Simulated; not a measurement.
# B4Co4Re2, PBE: a self-consistent calculation at fixed positions

Program: an electronic-structure code (development build), plane waves with its own PAW datasets. The cell is a known structure type with other elements put in, at an estimated volume. It was generated, and needn't be a real material.

## Input

Lengths are in Å, energies in eV and positions fractional. Keys for the starting density, mixing and convergence are left out.

```yaml
crystal:
  lattice:
    - [0.0, 4.021846, 2.588824]
    - [0.0, -4.021846, 2.588824]
    - [4.593936, 0.0, -2.588824]
  atoms:
    - { symbol: B, position: [0.699, 0.801, 0.25] }
    - { symbol: B, position: [0.051, 0.449, 0.25] }
    - { symbol: B, position: [0.301, 0.199, 0.75] }
    - { symbol: B, position: [0.949, 0.551, 0.75] }
    - { symbol: Co, position: [0.74475, 0.49475, 0.9895] }
    - { symbol: Co, position: [0.00525, 0.75525, 0.5105] }
    - { symbol: Co, position: [0.25525, 0.50525, 0.0105] }
    - { symbol: Co, position: [0.99475, 0.24475, 0.4895] }
    - { symbol: Re, position: [0.375, 0.125, 0.25] }
    - { symbol: Re, position: [0.625, 0.875, 0.75] }
kpoints:
  mp_grid: { grid: [5, 5, 4], shift: [0.5, 0.5, 0.0] }
magnetization:
  spin_polarized: false
scf:
  occupations: { method: fermi_dirac }
  lower_state_search: "off"
hamiltonian:
  pseudopotentials: { kind: paw }
  xc: pbe
basis:
  ecutwfc: 420
```

## Result

- Free energy: -42860.0203 eV per cell, -4286.0020 eV per atom (its zero depends on the PAW datasets)
- Energy extrapolated to zero smearing: -42859.8647 eV per cell
- Valence electrons: 110
- k-points at the start of the run: 33
- Spin: not polarised

Electrons near each atom are the smooth valence density's integral over a sphere (radii in Å: B 1.15, Co 1.39, Re 1.40). The spheres may overlap, only waves up to 11 Å⁻¹ are summed, and the values aren't ionic charges.

| Atom | Electrons |
|---|---|
| B 1 | 3.81 |
| B 2 | 3.81 |
| B 3 | 3.81 |
| B 4 | 3.81 |
| Co 5 | 18.38 |
| Co 6 | 18.38 |
| Co 7 | 18.38 |
| Co 8 | 18.38 |
| Re 9 | 13.41 |
| Re 10 | 13.41 |

Long-wave Fourier components of the smooth valence density, as its integral over the cell times exp(-iG·r), in electrons:

| h k l | d, Å | Re | Im |
|---|---|---|---|
| 0 1 0 | 3.934 | -15.2 | 0.00 |
| 0 1 -1 | 3.934 | -15.2 | 0.00 |
| 1 0 0 | 3.934 | 15.2 | 0.00 |
| 1 0 -1 | 3.934 | -15.2 | 0.00 |
| 1 -1 1 | 3.026 | -9.69 | 0.00 |
| 1 -1 -1 | 3.026 | 9.69 | 0.00 |
| 0 1 1 | 2.505 | -32.9 | 0.00 |
| 0 1 -2 | 2.505 | -32.9 | 0.00 |
| 1 0 1 | 2.505 | -32.9 | 0.00 |
| 1 0 -2 | 2.505 | 32.9 | 0.00 |
| 1 -2 0 | 2.305 | -10.3 | 0.00 |
| 1 -2 1 | 2.305 | 10.3 | 0.00 |
| 2 -1 0 | 2.305 | 10.3 | 0.00 |
| 2 -1 -1 | 2.305 | 10.3 | 0.00 |

This state isn't known to be the ground state.
